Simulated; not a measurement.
# F6TlCs3, r2SCAN: a self-consistent calculation at fixed positions

Program: an electronic-structure code (development build), plane waves with its own PAW datasets. The cell matches entry 1529658 of the Crystallography Open Database, at 0.984 times its volume per atom.

## Input

Lengths are in Å, energies in eV and positions fractional. Keys for the starting density, mixing and convergence are left out.

```yaml
crystal:
  lattice:
    - [0.0, 6.753866, 0.0]
    - [6.753866, 0.0, 0.0]
    - [3.376933, 3.376933, -4.794349]
  atoms:
    - { symbol: F, position: [0.0, 0.29, 0.0] }
    - { symbol: F, position: [0.29, 0.0, 0.0] }
    - { symbol: F, position: [0.0, 0.71, 0.0] }
    - { symbol: F, position: [0.71, 0.0, 0.0] }
    - { symbol: Tl, position: [0.0, 0.0, 0.0] }
    - { symbol: F, position: [0.21, 0.21, 0.58] }
    - { symbol: F, position: [0.79, 0.79, 0.42] }
    - { symbol: Cs, position: [0.5, 0.5, 0.0] }
    - { symbol: Cs, position: [0.75, 0.25, 0.5] }
    - { symbol: Cs, position: [0.25, 0.75, 0.5] }
kpoints:
  mp_grid: { grid: [3, 3, 4], shift: [0.0, 0.0, 0.5] }
magnetization:
  spin_polarized: false
scf:
  occupations: { method: gaussian, width: 0.1338 }
  lower_state_search: "off"
hamiltonian:
  pseudopotentials: { kind: paw }
  xc: r2scan
basis:
  ecutwfc: 500
```

## Result

- Free energy: -33381.0923 eV per cell, -3338.1092 eV per atom (its zero depends on the PAW datasets)
- Energy extrapolated to zero smearing: -33381.0923 eV per cell
- Valence electrons: 82
- k-points at the start of the run: 12
- Spin: not polarised

Electrons near each atom are the smooth valence density's integral over a sphere (radii in Å: F 0.96, Tl 1.40, Cs 1.40). The spheres may overlap, only waves up to 11 Å⁻¹ are summed, and the values aren't ionic charges.

| Atom | Electrons |
|---|---|
| F 1 | 6.80 |
| F 2 | 6.80 |
| F 3 | 6.80 |
| F 4 | 6.80 |
| Tl 5 | 12.21 |
| F 6 | 6.77 |
| F 7 | 6.77 |
| Cs 8 | 6.68 |
| Cs 9 | 6.71 |
| Cs 10 | 6.71 |

Long-wave Fourier components of the smooth valence density, as its integral over the cell times exp(-iG·r), in electrons:

| h k l | d, Å | Re | Im |
|---|---|---|---|
| 0 1 0 | 5.522 | 17.5 | 0.00 |
| 0 1 1 | 5.522 | 17.5 | 0.00 |
| 1 0 0 | 5.522 | 17.5 | 0.00 |
| 1 0 1 | 5.522 | 17.5 | 0.00 |
| 0 0 1 | 4.794 | 18.7 | 0.00 |
| 1 1 1 | 4.776 | 10.5 | 0.00 |
| 1 -1 0 | 4.776 | 10.5 | 0.00 |
| 1 1 0 | 3.384 | 2.61 | 0.00 |
| 1 1 2 | 3.384 | 2.61 | 0.00 |
| 1 -1 1 | 3.384 | 2.61 | 0.00 |
| 1 -1 -1 | 3.384 | 2.61 | 0.00 |
| 0 2 1 | 3.377 | 32.2 | 0.00 |
| 2 0 1 | 3.377 | 32.2 | 0.00 |
| 0 1 2 | 2.889 | 4.63 | 0.00 |

This state isn't known to be the ground state.
